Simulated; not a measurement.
# HPt3, HSE06 with spin-orbit coupling: a self-consistent calculation at fixed positions

Program: an electronic-structure code (development build), plane waves with its own PAW datasets. The cell is a known structure type with other elements put in, at an estimated volume. It was generated, and needn't be a real material.

## Input

Lengths are in Å, energies in eV and positions fractional. Keys for the starting density, mixing and convergence are left out.

```yaml
crystal:
  lattice:
    - [3.526468, 0.0, 0.0]
    - [0.0, 3.526468, 0.0]
    - [0.0, 0.0, 3.526468]
  atoms:
    - { symbol: H, position: [0.0, 0.0, 0.0] }
    - { symbol: Pt, position: [0.0, 0.5, 0.5] }
    - { symbol: Pt, position: [0.5, 0.0, 0.5] }
    - { symbol: Pt, position: [0.5, 0.5, 0.0] }
kpoints:
  mp_grid: { grid: [3, 3, 3], shift: [0, 0, 0] }
magnetization:
  noncollinear: true
  spin_orbit: true
scf:
  occupations: { method: cold, width: 0.094 }
hamiltonian:
  pseudopotentials: { kind: paw_fr }
  xc: hse06
basis:
  ecutwfc: 420
```

## Result

The hybrid ran on the mesh above. Its free energy and density were then corrected to a 5×5×5 mesh, by adding the change that a PBE run showed between the two meshes.

- Free energy: -37622.5276 eV per cell, -9405.6319 eV per atom (its zero depends on the PAW datasets)
- Valence electrons: 55
- k-points at the start of the run: 4
- Spin: spinor wavefunctions, with every site's spin moment under 0.01 μB

Electrons near each atom are the smooth valence density's integral over a sphere (radii in Å: H 0.66, Pt 1.40). The spheres may overlap, only waves up to 11 Å⁻¹ are summed, and the values aren't ionic charges.

| Atom | Electrons |
|---|---|
| H 1 | 0.43 |
| Pt 2 | 17.80 |
| Pt 3 | 17.80 |
| Pt 4 | 17.80 |

Long-wave Fourier components of the smooth valence density, as its integral over the cell times exp(-iG·r), in electrons:

| h k l | d, Å | Re | Im |
|---|---|---|---|
| 0 0 1 | 3.526 | -11.7 | 0.00 |
| 0 1 0 | 3.526 | -11.7 | 0.00 |
| 1 0 0 | 3.526 | -11.7 | 0.00 |
| 0 1 1 | 2.494 | -8.42 | 0.00 |
| 0 1 -1 | 2.494 | -8.42 | 0.00 |
| 1 0 1 | 2.494 | -8.42 | 0.00 |
| 1 0 -1 | 2.494 | -8.42 | 0.00 |
| 1 1 0 | 2.494 | -8.42 | 0.00 |
| 1 -1 0 | 2.494 | -8.42 | 0.00 |
| 1 1 1 | 2.036 | 20.0 | 0.00 |
| 1 1 -1 | 2.036 | 20.0 | 0.00 |
| 1 -1 1 | 2.036 | 20.0 | 0.00 |
| 1 -1 -1 | 2.036 | 20.0 | 0.00 |
| 0 0 2 | 1.763 | 15.1 | 0.00 |

This state isn't known to be the ground state.
